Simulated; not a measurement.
# S2Li4, PBE: a self-consistent calculation at fixed positions

Program: an electronic-structure code (development build), plane waves with its own PAW datasets. The cell is strained, with displaced atoms. It was generated, and needn't be a real material.

## Input

Lengths are in Å, energies in eV and positions fractional. Keys for the starting density, mixing and convergence are left out.

```yaml
crystal:
  lattice:
    - [-2.818115, 5.679677, 2.826891]
    - [2.831777, 0.002534, 2.835484]
    - [2.83032, 2.843945, 0.003991]
  atoms:
    - { symbol: S, position: [0.99366, 0.026746, 0.975994] }
    - { symbol: S, position: [0.498828, 0.50384, 0.985905] }
    - { symbol: Li, position: [0.11616, 0.382787, 0.275936] }
    - { symbol: Li, position: [0.594531, 0.893432, 0.272964] }
    - { symbol: Li, position: [0.357684, 0.110843, 0.731125] }
    - { symbol: Li, position: [0.872588, 0.575616, 0.760908] }
kpoints:
  mp_grid: { grid: [3, 5, 6], shift: [0.5, 0.5, 0.5] }
magnetization:
  spin_polarized: false
scf:
  occupations: { method: fermi_dirac }
  lower_state_search: "off"
hamiltonian:
  pseudopotentials: { kind: paw }
  xc: pbe
basis:
  ecutwfc: 420
```

## Result

- Free energy: -2630.7363 eV per cell, -438.4560 eV per atom (its zero depends on the PAW datasets)
- Energy extrapolated to zero smearing: -2630.7363 eV per cell
- Valence electrons: 24
- k-points at the start of the run: 45
- Spin: not polarised

Electrons near each atom are the smooth valence density's integral over a sphere (radii in Å: S 1.32, Li 1.40). The spheres may overlap, only waves up to 11 Å⁻¹ are summed, and the values aren't ionic charges.

| Atom | Electrons |
|---|---|
| S 1 | 5.44 |
| S 2 | 5.43 |
| Li 3 | 2.95 |
| Li 4 | 2.97 |
| Li 5 | 2.93 |
| Li 6 | 3.01 |

Long-wave Fourier components of the smooth valence density, as its integral over the cell times exp(-iG·r), in electrons:

| h k l | d, Å | Re | Im |
|---|---|---|---|
| 1 0 0 | 6.533 | -0.03 | -0.26 |
| 1 0 1 | 3.425 | 0.10 | 0.98 |
| 0 1 0 | 3.418 | -0.20 | -0.99 |
| 0 1 1 | 3.417 | -0.01 | -0.35 |
| 1 1 1 | 3.277 | 7.80 | 0.42 |
| 1 -1 0 | 3.273 | 4.87 | 0.75 |
| 0 0 1 | 3.271 | 5.51 | 0.81 |
| 2 0 0 | 3.266 | 6.70 | 0.38 |
| 2 0 1 | 2.841 | -2.28 | -0.04 |
| 1 1 0 | 2.831 | -2.27 | -1.46 |
| 1 -1 -1 | 2.828 | -2.09 | -0.69 |
| 2 1 1 | 2.604 | 0.17 | -0.57 |
| 2 -1 0 | 2.600 | -0.08 | -0.30 |
| 1 0 -1 | 2.594 | 0.28 | -0.08 |

This state isn't known to be the ground state.
